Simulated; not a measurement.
# ScV2O8K3, r2SCAN: a self-consistent calculation at fixed positions

Program: an electronic-structure code (development build), plane waves with its own PAW datasets. The cell matches entry 4331324 of the Crystallography Open Database, at 1.000 times its volume per atom.

## Input

Lengths are in Å, energies in eV and positions fractional. Keys for the starting density, mixing and convergence are left out.

```yaml
crystal:
  lattice:
    - [5.7638, 0.0, 0.0]
    - [-2.8819, 4.9916, 0.0]
    - [0.0, 0.0, 7.4746]
  atoms:
    - { symbol: Sc, position: [0.0, 0.0, 0.5] }
    - { symbol: V, position: [0.6667, 0.3333, 0.74601] }
    - { symbol: V, position: [0.3333, 0.6667, 0.25399] }
    - { symbol: O, position: [0.6667, 0.3333, 0.965] }
    - { symbol: O, position: [0.3333, 0.6667, 0.035] }
    - { symbol: O, position: [0.3402, 0.17011, 0.6665] }
    - { symbol: O, position: [0.82989, 0.17009, 0.6665] }
    - { symbol: O, position: [0.82991, 0.6598, 0.6665] }
    - { symbol: O, position: [0.17011, 0.3402, 0.3335] }
    - { symbol: O, position: [0.17009, 0.82989, 0.3335] }
    - { symbol: O, position: [0.6598, 0.82991, 0.3335] }
    - { symbol: K, position: [0.6667, 0.3333, 0.31028] }
    - { symbol: K, position: [0.3333, 0.6667, 0.68972] }
    - { symbol: K, position: [0.0, 0.0, 0.0] }
kpoints:
  mp_grid: { grid: [4, 4, 3], shift: [0.0, 0.0, 0.5] }
magnetization:
  spin_polarized: false
scf:
  occupations: { method: fermi_dirac, width: 0.0905 }
  lower_state_search: "off"
hamiltonian:
  pseudopotentials: { kind: paw }
  xc: r2scan
basis:
  ecutwfc: 500
```

## Result

- Free energy: -17169.0210 eV per cell, -1226.3586 eV per atom (its zero depends on the PAW datasets)
- Energy extrapolated to zero smearing: -17169.0210 eV per cell
- Valence electrons: 112
- k-points at the start of the run: 17
- Spin: not polarised

Electrons near each atom are the smooth valence density's integral over a sphere (radii in Å: Sc 1.40, V 1.40, O 0.95, K 1.40). The spheres may overlap, only waves up to 11 Å⁻¹ are summed, and the values aren't ionic charges.

| Atom | Electrons |
|---|---|
| Sc 1 | 9.90 |
| V 2 | 14.89 |
| V 3 | 14.89 |
| O 4 | 5.74 |
| O 5 | 5.74 |
| O 6 | 5.76 |
| O 7 | 5.76 |
| O 8 | 5.76 |
| O 9 | 5.76 |
| O 10 | 5.76 |
| O 11 | 5.76 |
| K 12 | 7.88 |
| K 13 | 7.88 |
| K 14 | 7.80 |

Long-wave Fourier components of the smooth valence density, as its integral over the cell times exp(-iG·r), in electrons:

| h k l | d, Å | Re | Im |
|---|---|---|---|
| 0 0 1 | 7.475 | -14.3 | 0.00 |
| 0 1 0 | 4.992 | -2.89 | 0.00 |
| 1 0 0 | 4.992 | -2.89 | 0.00 |
| 1 -1 0 | 4.992 | -2.92 | 0.00 |
| 0 1 1 | 4.151 | 10.8 | 0.00 |
| 0 1 -1 | 4.151 | -23.2 | 0.00 |
| 1 0 1 | 4.151 | -23.2 | 0.00 |
| 1 0 -1 | 4.151 | 10.8 | 0.00 |
| 1 -1 1 | 4.151 | 10.8 | 0.00 |
| 1 -1 -1 | 4.151 | -23.2 | 0.00 |
| 0 0 2 | 3.737 | -20.0 | 0.00 |
| 0 1 2 | 2.992 | 18.4 | 0.00 |
| 0 1 -2 | 2.992 | 15.4 | 0.00 |
| 1 0 2 | 2.992 | 15.4 | 0.00 |

This state isn't known to be the ground state.
